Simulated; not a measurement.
# S4MoP, PBE: a self-consistent calculation at fixed positions

Program: an electronic-structure code (development build), plane waves with its own PAW datasets. The cell is a known structure type with other elements put in, then strained and with its atoms displaced. It was generated, and needn't be a real material.

## Input

Lengths are in Å, energies in eV and positions fractional. Keys for the starting density, mixing and convergence are left out.

```yaml
crystal:
  lattice:
    - [-0.026354, 5.553089, -0.015465]
    - [5.503482, -0.026354, 0.020361]
    - [2.722164, 2.775824, -4.45292]
  atoms:
    - { symbol: S, position: [0.366923, 0.446575, 0.738913] }
    - { symbol: S, position: [0.583807, 0.126227, 0.225261] }
    - { symbol: S, position: [0.856226, 0.786837, 0.780332] }
    - { symbol: S, position: [0.191876, 0.659975, 0.213695] }
    - { symbol: Mo, position: [0.018941, 0.990139, 0.00786] }
    - { symbol: P, position: [0.224269, 0.733644, 0.518193] }
kpoints:
  mp_grid: { grid: [4, 4, 4], shift: [0.0, 0.0, 0.5] }
magnetization:
  spin_polarized: false
scf:
  occupations: { method: fermi_dirac }
  lower_state_search: "off"
hamiltonian:
  pseudopotentials: { kind: paw }
  xc: pbe
basis:
  ecutwfc: 420
```

## Result

- Free energy: -9319.8769 eV per cell, -1553.3128 eV per atom (its zero depends on the PAW datasets)
- Energy extrapolated to zero smearing: -9319.8081 eV per cell
- Valence electrons: 43
- k-points at the start of the run: 32
- Spin: not polarised

Electrons near each atom are the smooth valence density's integral over a sphere (radii in Å: S 1.32, Mo 1.40, P 1.39). The spheres may overlap, only waves up to 11 Å⁻¹ are summed, and the values aren't ionic charges.

| Atom | Electrons |
|---|---|
| S 1 | 5.51 |
| S 2 | 5.29 |
| S 3 | 5.42 |
| S 4 | 5.57 |
| Mo 5 | 12.61 |
| P 6 | 5.48 |

Long-wave Fourier components of the smooth valence density, as its integral over the cell times exp(-iG·r), in electrons:

| h k l | d, Å | Re | Im |
|---|---|---|---|
| 1 0 1 | 4.724 | 8.97 | 3.52 |
| 1 0 0 | 4.701 | 8.66 | -5.95 |
| 0 1 0 | 4.698 | 7.96 | 7.04 |
| 0 1 1 | 4.667 | 8.77 | -5.50 |
| 0 0 1 | 4.455 | 9.37 | -0.13 |
| 1 -1 0 | 3.928 | 6.19 | -1.93 |
| 1 1 1 | 3.890 | 6.91 | -1.90 |
| 1 -1 1 | 2.960 | 7.88 | 7.23 |
| 1 -1 -1 | 2.933 | 8.62 | -10.3 |
| 1 1 0 | 2.932 | 9.32 | 8.81 |
| 1 1 2 | 2.929 | 9.93 | -10.5 |
| 2 0 1 | 2.776 | 0.10 | -2.35 |
| 0 2 1 | 2.752 | 1.25 | 0.73 |
| 1 0 2 | 2.625 | 6.23 | -0.93 |

This state isn't known to be the ground state.
